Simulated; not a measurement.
# C2Lu, PBEsol: a self-consistent calculation at fixed positions

Program: an electronic-structure code (development build), plane waves with its own PAW datasets. The cell is a known structure type with other elements put in, then strained and with its atoms displaced. It was generated, and needn't be a real material.

## Input

Lengths are in Å, energies in eV and positions fractional. Keys for the starting density, mixing and convergence are left out.

```yaml
crystal:
  lattice:
    - [-0.034467, 3.68867, -0.063549]
    - [3.600646, -0.034467, 0.018087]
    - [1.767962, 1.880253, -3.238993]
  atoms:
    - { symbol: C, position: [0.423489, 0.37348, 0.212131] }
    - { symbol: C, position: [0.633537, 0.591988, 0.791861] }
    - { symbol: Lu, position: [0.015937, 0.949323, 0.014439] }
kpoints:
  mp_grid: { grid: [6, 6, 6], shift: [0.0, 0.5, 0.5] }
magnetization:
  spin_polarized: false
scf:
  occupations: { method: cold, width: 0.0306 }
  lower_state_search: "off"
hamiltonian:
  pseudopotentials: { kind: paw }
  xc: pbesol
basis:
  ecutwfc: 420
```

## Result

- Free energy: -15104.9276 eV per cell, -5034.9759 eV per atom (its zero depends on the PAW datasets)
- Energy extrapolated to zero smearing: -15104.9276 eV per cell
- Valence electrons: 33
- k-points at the start of the run: 108
- Spin: not polarised

Electrons near each atom are the smooth valence density's integral over a sphere (radii in Å: C 1.06, Lu 1.40). The spheres may overlap, only waves up to 11 Å⁻¹ are summed, and the values aren't ionic charges.

| Atom | Electrons |
|---|---|
| C 1 | 4.06 |
| C 2 | 4.06 |
| Lu 3 | 22.84 |

Long-wave Fourier components of the smooth valence density, as its integral over the cell times exp(-iG·r), in electrons:

| h k l | d, Å | Re | Im |
|---|---|---|---|
| 1 0 1 | 3.246 | 13.7 | -2.64 |
| 0 0 1 | 3.215 | 18.7 | -1.63 |
| 0 1 0 | 3.154 | 13.0 | 5.13 |
| 1 0 0 | 3.153 | 13.7 | -1.07 |
| 0 1 1 | 3.129 | 13.2 | 3.61 |
| 1 -1 0 | 2.600 | 18.2 | -7.51 |
| 1 1 1 | 2.552 | 19.2 | 1.64 |
| 1 -1 1 | 2.052 | 11.8 | -6.45 |
| 1 1 2 | 2.015 | 13.3 | 0.41 |
| 1 -1 -1 | 1.992 | 12.5 | -4.21 |
| 1 1 0 | 1.983 | 12.7 | 2.66 |
| 1 0 2 | 1.881 | 12.0 | -3.40 |
| 0 1 -1 | 1.849 | 11.3 | 4.66 |
| 2 0 1 | 1.843 | 12.8 | -4.00 |

This state isn't known to be the ground state.
